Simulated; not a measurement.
# Li4Be2Si2O8, r2SCAN: a self-consistent calculation at fixed positions

Program: an electronic-structure code (development build), plane waves with its own PAW datasets. The cell matches entry 9013066 of the Crystallography Open Database, at 1.004 times its volume per atom.

## Input

Lengths are in Å, energies in eV and positions fractional. Keys for the starting density, mixing and convergence are left out.

```yaml
crystal:
  lattice:
    - [4.686722, 0.0, 0.0]
    - [0.0, 4.957109, 0.0]
    - [-0.035361, 0.0, 6.138704]
  atoms:
    - { symbol: Li, position: [0.0, 0.162, 0.56] }
    - { symbol: Li, position: [0.5, 0.838, 0.06] }
    - { symbol: Li, position: [0.5, 0.325, 0.735] }
    - { symbol: Li, position: [0.0, 0.675, 0.235] }
    - { symbol: Be, position: [0.52, 0.33, 0.245] }
    - { symbol: Be, position: [0.02, 0.67, 0.745] }
    - { symbol: Si, position: [0.0, 0.17, 0.0] }
    - { symbol: Si, position: [0.5, 0.83, 0.5] }
    - { symbol: O, position: [0.355, 0.16, 0.05] }
    - { symbol: O, position: [0.855, 0.84, 0.55] }
    - { symbol: O, position: [0.42, 0.15, 0.455] }
    - { symbol: O, position: [0.92, 0.85, 0.955] }
    - { symbol: O, position: [0.42, 0.65, 0.235] }
    - { symbol: O, position: [0.92, 0.35, 0.735] }
    - { symbol: O, position: [0.845, 0.345, 0.205] }
    - { symbol: O, position: [0.345, 0.655, 0.705] }
kpoints:
  mp_grid: { grid: [4, 4, 3], shift: [0.0, 0.0, 0.0] }
magnetization:
  spin_polarized: false
scf:
  occupations: { method: tetrahedron }
  lower_state_search: "off"
hamiltonian:
  pseudopotentials: { kind: paw }
  xc: r2scan
basis:
  ecutwfc: 500
```

## Result

- Free energy: -6853.6933 eV per cell, -428.3558 eV per atom (its zero depends on the PAW datasets)
- Valence electrons: 72
- k-points at the start of the run: 21
- Spin: not polarised

Electrons near each atom are the smooth valence density's integral over a sphere (radii in Å: Li 1.40, Be 1.31, Si 1.40, O 0.95). The spheres may overlap, only waves up to 11 Å⁻¹ are summed, and the values aren't ionic charges.

| Atom | Electrons |
|---|---|
| Li 1 | 5.65 |
| Li 2 | 5.65 |
| Li 3 | 3.83 |
| Li 4 | 3.83 |
| Be 5 | 4.70 |
| Be 6 | 4.70 |
| Si 7 | 5.85 |
| Si 8 | 5.85 |
| O 9 | 5.91 |
| O 10 | 5.91 |
| O 11 | 5.91 |
| O 12 | 5.91 |
| O 13 | 5.88 |
| O 14 | 5.88 |
| O 15 | 5.92 |
| O 16 | 5.92 |

Long-wave Fourier components of the smooth valence density, as its integral over the cell times exp(-iG·r), in electrons:

| h k l | d, Å | Re | Im |
|---|---|---|---|
| 0 1 0 | 4.957 | 1.07 | 0.00 |
| 0 1 1 | 3.857 | -1.22 | -0.86 |
| 0 1 -1 | 3.857 | 1.22 | -0.86 |
| 1 0 -1 | 3.736 | 3.26 | -7.87 |
| 1 0 1 | 3.715 | 2.15 | 5.68 |
| 1 1 0 | 3.406 | 0.30 | -0.38 |
| 1 -1 0 | 3.406 | -0.30 | 0.38 |
| 0 0 2 | 3.069 | -1.74 | -10.7 |
| 1 1 -1 | 2.983 | 3.69 | -4.58 |
| 1 -1 -1 | 2.983 | 3.69 | -4.58 |
| 1 1 1 | 2.973 | -3.36 | 0.07 |
| 1 -1 1 | 2.973 | -3.36 | 0.07 |
| 0 1 2 | 2.610 | 20.3 | 2.54 |
| 0 1 -2 | 2.610 | 20.3 | -2.54 |

This state isn't known to be the ground state.
